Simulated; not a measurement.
# Li2Tl2H2, r2SCAN with spin-orbit coupling: a self-consistent calculation at fixed positions

Program: an electronic-structure code (development build), plane waves with its own PAW datasets. The cell is a known structure type with other elements put in, then strained and with its atoms displaced. It was generated, and needn't be a real material.

## Input

Lengths are in Å, energies in eV and positions fractional. Keys for the starting density, mixing and convergence are left out.

```yaml
crystal:
  lattice:
    - [-6.8358, -0.000851, -0.042667]
    - [0.018721, -3.074991, 3.043369]
    - [0.019497, 3.141262, 3.110885]
  atoms:
    - { symbol: Li, position: [0.492222, 0.506746, 0.49507] }
    - { symbol: Li, position: [0.008371, 0.511007, 0.510302] }
    - { symbol: Tl, position: [0.252138, 0.467562, 0.006993] }
    - { symbol: Tl, position: [0.762672, 0.98634, 0.509878] }
    - { symbol: H, position: [0.744639, 0.987098, 0.115868] }
    - { symbol: H, position: [0.253896, 0.108866, 0.958979] }
kpoints:
  mp_grid: { grid: [3, 4, 4], shift: [0.5, 0.5, 0.0] }
magnetization:
  noncollinear: true
  spin_orbit: true
scf:
  occupations: { method: methfessel_paxton, width: 0.017 }
hamiltonian:
  pseudopotentials: { kind: paw_fr }
  xc: r2scan
basis:
  ecutwfc: 500
```

## Result

- Free energy: -23289.9679 eV per cell, -3881.6613 eV per atom (its zero depends on the PAW datasets)
- Energy extrapolated to zero smearing: -23289.9678 eV per cell
- Valence electrons: 34
- k-points at the start of the run: 24
- Spin: spinor wavefunctions, with every site's spin moment under 0.01 μB

Electrons near each atom are the smooth valence density's integral over a sphere (radii in Å: Li 1.40, Tl 1.40, H 0.66). The spheres may overlap, only waves up to 11 Å⁻¹ are summed, and the values aren't ionic charges.

| Atom | Electrons |
|---|---|
| Li 1 | 2.55 |
| Li 2 | 2.60 |
| Tl 3 | 11.53 |
| Tl 4 | 11.40 |
| H 5 | 0.61 |
| H 6 | 0.71 |

Long-wave Fourier components of the smooth valence density, as its integral over the cell times exp(-iG·r), in electrons:

| h k l | d, Å | Re | Im |
|---|---|---|---|
| 1 0 0 | 6.835 | 0.71 | -0.30 |
| 0 0 1 | 4.421 | -2.87 | -0.05 |
| 0 1 0 | 4.326 | -2.65 | -1.20 |
| 1 0 -1 | 3.727 | -0.60 | -17.0 |
| 1 0 1 | 3.697 | -1.10 | -16.4 |
| 1 -1 0 | 3.670 | 3.60 | 16.6 |
| 1 1 0 | 3.641 | -2.12 | 16.8 |
| 2 0 0 | 3.418 | -13.6 | 1.46 |
| 0 1 -1 | 3.108 | -9.32 | -3.05 |
| 0 1 1 | 3.076 | -9.01 | -2.17 |
| 1 1 -1 | 2.829 | -2.10 | -0.12 |
| 1 -1 1 | 2.829 | 1.21 | -0.23 |
| 1 -1 -1 | 2.818 | 0.23 | -0.20 |
| 1 1 1 | 2.792 | -1.18 | -0.54 |

This state isn't known to be the ground state.
